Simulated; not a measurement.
# Se2HoRb, r2SCAN: a self-consistent calculation at fixed positions

Program: an electronic-structure code (development build), plane waves with its own PAW datasets. The cell is strained, with displaced atoms. It was generated, and needn't be a real material.

## Input

Lengths are in Å, energies in eV and positions fractional. Keys for the starting density, mixing and convergence are left out.

```yaml
crystal:
  lattice:
    - [2.16819, 3.595014, 0.048594]
    - [-2.01756, 3.508047, 0.002002]
    - [-1.980038, 1.195363, 7.966948]
  atoms:
    - { symbol: Se, position: [0.226024, 0.574896, 0.692753] }
    - { symbol: Se, position: [0.768132, 0.463065, 0.30837] }
    - { symbol: Ho, position: [0.496692, 0.054834, 0.48418] }
    - { symbol: Rb, position: [0.086525, 0.967707, 0.031514] }
kpoints:
  mp_grid: { grid: [5, 5, 3], shift: [0.5, 0.0, 0.0] }
magnetization:
  spin_polarized: false
scf:
  occupations: { method: fermi_dirac }
  lower_state_search: standard
hamiltonian:
  pseudopotentials: { kind: paw }
  xc: r2scan
basis:
  ecutwfc: 500
```

## Result

- Free energy: -25569.3111 eV per cell, -6392.3278 eV per atom (its zero depends on the PAW datasets)
- Energy extrapolated to zero smearing: -25569.1370 eV per cell
- Valence electrons: 62
- k-points at the start of the run: 38
- Spin: not polarised

Electrons near each atom are the smooth valence density's integral over a sphere (radii in Å: Se 1.40, Ho 1.40, Rb 1.40). The spheres may overlap, only waves up to 11 Å⁻¹ are summed, and the values aren't ionic charges.

| Atom | Electrons |
|---|---|
| Se 1 | 15.08 |
| Se 2 | 15.27 |
| Ho 3 | 18.87 |
| Rb 4 | 7.49 |

Long-wave Fourier components of the smooth valence density, as the integral over the cell of the density times exp(-iG·r), in electrons:

| h k l | d, Å | Re | Im |
|---|---|---|---|
| 0 0 1 | 7.980 | -22.4 | -3.37 |
| 0 0 2 | 3.990 | 1.40 | 1.13 |
| 1 0 0 | 3.643 | -7.45 | -2.89 |
| 1 1 0 | 3.504 | -4.09 | 2.49 |
| 0 1 1 | 3.495 | -9.08 | 3.63 |
| 1 0 -1 | 3.484 | -3.96 | -3.36 |
| 1 1 1 | 3.415 | -4.94 | -3.31 |
| 0 1 0 | 3.405 | -3.61 | -1.33 |
| 1 0 1 | 3.166 | 37.2 | -1.04 |
| 1 1 -1 | 3.035 | 34.9 | -7.97 |
| 0 1 2 | 3.031 | 38.0 | -5.36 |
| 1 0 -2 | 2.877 | 2.91 | 2.01 |
| 1 1 2 | 2.869 | 0.17 | -2.08 |
| 0 1 -1 | 2.862 | 5.60 | 5.54 |

This state isn't known to be the ground state. Spin polarisation was switched off, and a magnetic state may lie much lower.
